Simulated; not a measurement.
# Ti2N2Br2, PBE +U: a self-consistent calculation at fixed positions

Program: an electronic-structure code (development build), plane waves with its own PAW datasets. The cell is strained, with displaced atoms. It was generated, and needn't be a real material.

## Input

Lengths are in Å, energies in eV and positions fractional. Keys for the starting density, mixing and convergence are left out.

```yaml
crystal:
  lattice:
    - [3.837864, -0.007692, 0.033472]
    - [-0.00656, 3.260584, -0.034549]
    - [0.071019, -0.085955, 7.855967]
  atoms:
    - { symbol: Ti, position: [0.003334, 0.503426, 0.078514], spin: 1, spin_axis: [-0.36845, 0.78865, 0.49221] }
    - { symbol: Ti, position: [0.499763, 0.000487, 0.923522], spin: 1, spin_axis: [-0.16298, -0.81661, -0.5537] }
    - { symbol: "N", position: [0.006896, 0.019442, 0.949064] }
    - { symbol: "N", position: [0.500918, 0.49979, 0.048712] }
    - { symbol: Br, position: [0.008176, 0.016532, 0.329055] }
    - { symbol: Br, position: [0.491465, 0.496661, 0.667803] }
kpoints:
  mp_grid: { grid: [5, 6, 3], shift: [0.0, 0.0, 0.0] }
magnetization:
  noncollinear: true
  spin_orbit: false
scf:
  occupations: { method: gaussian, width: 0.0506 }
hamiltonian:
  pseudopotentials: { kind: paw }
  xc: pbe
  hubbard:
    projectors: all-electron-ortho-atomic
    sites: [{ species: Ti, l: d, u_eff: 4.59 }]
basis:
  ecutwfc: 420
```

## Result

- Free energy: -11332.5294 eV per cell, -1888.7549 eV per atom (its zero depends on the PAW datasets)
- Energy extrapolated to zero smearing: -11332.5294 eV per cell
- Valence electrons: 48
- k-points at the start of the run: 90
- Spin: spinor wavefunctions, with every site's spin moment under 0.01 μB

Electrons near each atom are the smooth valence density's integral over a sphere (radii in Å: Ti 1.40, N 1.02, Br 1.40). The spheres may overlap, only waves up to 11 Å⁻¹ are summed, and the values aren't ionic charges.

| Atom | Electrons |
|---|---|
| Ti 1 | 12.08 |
| Ti 2 | 12.10 |
| N 3 | 5.23 |
| N 4 | 5.25 |
| Br 5 | 6.17 |
| Br 6 | 6.16 |

Eigenvalues of the Hubbard occupation matrices (spin and orbital together):

- Ti 1 3d: 0.16 0.16 0.19 0.19 0.19 0.19 0.33 0.33 0.37 0.37
- Ti 2 3d: 0.16 0.16 0.19 0.19 0.19 0.19 0.32 0.32 0.37 0.37

Long-wave Fourier components of the smooth valence density, as the integral over the cell of the density times exp(-iG·r), in electrons:

| h k l | d, Å | Re | Im |
|---|---|---|---|
| 0 0 1 | 7.854 | 22.3 | -0.11 |
| 0 0 2 | 3.927 | 11.8 | -0.13 |
| 1 0 0 | 3.837 | -0.01 | -0.78 |
| 1 0 1 | 3.472 | -0.01 | -11.5 |
| 1 0 -1 | 3.424 | 0.00 | 11.0 |
| 0 1 0 | 3.260 | -0.05 | -0.74 |
| 0 1 -1 | 3.034 | 0.06 | -3.88 |
| 0 1 1 | 2.988 | 0.06 | 3.65 |
| 1 0 2 | 2.769 | -0.30 | -3.34 |
| 1 0 -2 | 2.721 | -0.26 | 3.32 |
| 0 0 3 | 2.618 | 9.54 | 0.18 |
| 0 1 -2 | 2.535 | -0.48 | -17.2 |
| 1 -1 0 | 2.489 | -2.54 | 0.35 |
| 0 1 2 | 2.482 | 0.47 | 16.5 |

This state isn't known to be the ground state.
